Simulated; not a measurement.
# NaBr6YCs2, a composed functional: a self-consistent calculation at fixed positions

Program: an electronic-structure code (development build), plane waves with its own PAW datasets. The cell is a slab in vacuum. It was generated, and needn't be a real material.

## Input

Lengths are in Å, energies in eV and positions fractional. Keys for the starting density, mixing and convergence are left out.

```yaml
crystal:
  lattice:
    - [7.957808, 0.0, 0.0]
    - [3.983546, -7.201075, 0.0]
    - [0.0, 0.0, 19.226628]
  atoms:
    - { symbol: Na, position: [0.542553, 0.529951, 0.050467] }
    - { symbol: Br, position: [0.381028, 0.392953, 0.130118] }
    - { symbol: Br, position: [0.521282, 0.075927, 0.291447] }
    - { symbol: Br, position: [0.049233, 0.061625, 0.286319] }
    - { symbol: Br, position: [0.909891, 0.399989, 0.12589] }
    - { symbol: Br, position: [0.081491, 0.569373, 0.297918] }
    - { symbol: Br, position: [0.375482, 0.878731, 0.140384] }
    - { symbol: "Y", position: [0.226582, 0.215178, 0.225082] }
    - { symbol: Cs, position: [0.57277, 0.52867, 0.279829] }
    - { symbol: Cs, position: [0.862391, 0.912275, 0.134493] }
kpoints:
  mp_grid: { grid: [3, 3, 1], shift: [0.0, 0.5, 0.0] }
magnetization:
  spin_polarized: false
scf:
  occupations: { method: fermi_dirac, width: 0.0936 }
  lower_state_search: "off"
hamiltonian:
  pseudopotentials: { kind: paw }
  xc: { exchange: rpw86, correlation: pbe }
basis:
  ecutwfc: 420
```

## Result

- Free energy: -33757.1745 eV per cell, -3375.7175 eV per atom (its zero depends on the PAW datasets)
- Energy extrapolated to zero smearing: -33757.1745 eV per cell
- Valence electrons: 80
- k-points at the start of the run: 5
- Spin: not polarised

Electrons near each atom are the smooth valence density's integral over a sphere (radii in Å: Na 1.40, Br 1.40, Y 1.40, Cs 1.40). The spheres may overlap, only waves up to 11 Å⁻¹ are summed, and the values aren't ionic charges.

| Atom | Electrons |
|---|---|
| Na 1 | 8.22 |
| Br 2 | 6.11 |
| Br 3 | 6.20 |
| Br 4 | 6.13 |
| Br 5 | 6.08 |
| Br 6 | 6.05 |
| Br 7 | 6.08 |
| Y 8 | 8.95 |
| Cs 9 | 6.65 |
| Cs 10 | 6.64 |

Long-wave Fourier components of the smooth valence density, as its integral over the cell times exp(-iG·r), in electrons:

| h k l | d, Å | Re | Im |
|---|---|---|---|
| 0 0 1 | 19.227 | 22.6 | -63.7 |
| 0 0 2 | 9.613 | -29.5 | -22.8 |
| 0 1 0 | 7.201 | -6.77 | -8.25 |
| 1 1 0 | 6.967 | 0.04 | -5.28 |
| 1 0 0 | 6.963 | -6.65 | -7.73 |
| 0 1 1 | 6.744 | -15.7 | 1.31 |
| 0 1 -1 | 6.744 | 1.72 | -0.89 |
| 1 1 1 | 6.550 | 2.18 | 0.48 |
| 1 1 -1 | 6.550 | 8.67 | -8.21 |
| 1 0 1 | 6.547 | -15.5 | 3.25 |
| 1 0 -1 | 6.547 | 2.30 | -0.53 |
| 0 0 3 | 6.409 | -2.88 | 4.61 |
| 0 1 2 | 5.763 | -8.87 | 12.5 |
| 0 1 -2 | 5.763 | -7.10 | 5.77 |

This state isn't known to be the ground state.
